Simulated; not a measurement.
# As7SrAl2B2, PBEsol: a self-consistent calculation at fixed positions

Program: an electronic-structure code (development build), plane waves with its own PAW datasets. The cell is a known structure type with other elements put in, at an estimated volume. It was generated, and needn't be a real material.

## Input

Lengths are in Å, energies in eV and positions fractional. Keys for the starting density, mixing and convergence are left out.

```yaml
crystal:
  lattice:
    - [2.953037, 5.114801, 0.0]
    - [-2.953037, 5.114801, 0.0]
    - [0.0, -3.409864, 9.609155]
  atoms:
    - { symbol: As, position: [0.5, 0.4999, 0.4999] }
    - { symbol: As, position: [0.3205, 0.9572, 0.7927] }
    - { symbol: As, position: [0.515, 0.3205, 0.7927] }
    - { symbol: As, position: [0.9572, 0.515, 0.7927] }
    - { symbol: As, position: [0.485, 0.0428, 0.2073] }
    - { symbol: As, position: [0.0428, 0.6795, 0.2073] }
    - { symbol: As, position: [0.6795, 0.485, 0.2073] }
    - { symbol: Sr, position: [0.0, 0.0, 0.0] }
    - { symbol: Al, position: [0.5704, 0.5703, 0.7111] }
    - { symbol: Al, position: [0.4296, 0.4297, 0.2889] }
    - { symbol: B, position: [0.7353, 0.7352, 0.2058] }
    - { symbol: B, position: [0.2647, 0.2648, 0.7942] }
kpoints:
  mp_grid: { grid: [4, 4, 2], shift: [0.0, 0.0, 0.5] }
magnetization:
  spin_polarized: false
scf:
  occupations: { method: fermi_dirac, width: 0.0575 }
  lower_state_search: "off"
hamiltonian:
  pseudopotentials: { kind: paw }
  xc: pbesol
basis:
  ecutwfc: 420
```

## Result

- Free energy: -38519.8885 eV per cell, -3209.9907 eV per atom (its zero depends on the PAW datasets)
- Energy extrapolated to zero smearing: -38519.8536 eV per cell
- Valence electrons: 127
- k-points at the start of the run: 16
- Spin: not polarised

Electrons near each atom are the smooth valence density's integral over a sphere (radii in Å: As 1.40, Sr 1.40, Al 1.40, B 1.15). The spheres may overlap, only waves up to 11 Å⁻¹ are summed, and the values aren't ionic charges.

| Atom | Electrons |
|---|---|
| As 1 | 14.40 |
| As 2 | 14.72 |
| As 3 | 14.72 |
| As 4 | 14.72 |
| As 5 | 14.72 |
| As 6 | 14.72 |
| As 7 | 14.72 |
| Sr 8 | 8.06 |
| Al 9 | 3.83 |
| Al 10 | 3.83 |
| B 11 | 4.56 |
| B 12 | 4.56 |

Long-wave Fourier components of the smooth valence density, as its integral over the cell times exp(-iG·r), in electrons:

| h k l | d, Å | Re | Im |
|---|---|---|---|
| 0 0 1 | 9.609 | 17.7 | -0.01 |
| 0 1 0 | 5.036 | -20.9 | -0.01 |
| 1 0 0 | 5.036 | -20.9 | 0.00 |
| 1 1 -1 | 5.036 | -20.9 | 0.00 |
| 0 1 -1 | 4.820 | 0.94 | 0.00 |
| 1 0 -1 | 4.820 | 0.94 | -0.01 |
| 1 1 0 | 4.820 | 0.94 | 0.01 |
| 0 0 2 | 4.805 | -52.1 | 0.02 |
| 0 1 1 | 4.171 | 31.1 | 0.02 |
| 1 0 1 | 4.171 | 31.1 | 0.01 |
| 1 1 -2 | 4.171 | 31.1 | -0.01 |
| 0 1 -2 | 3.826 | -3.36 | 0.01 |
| 1 0 -2 | 3.826 | -3.36 | 0.02 |
| 1 1 1 | 3.826 | -3.35 | -0.01 |

This state isn't known to be the ground state.
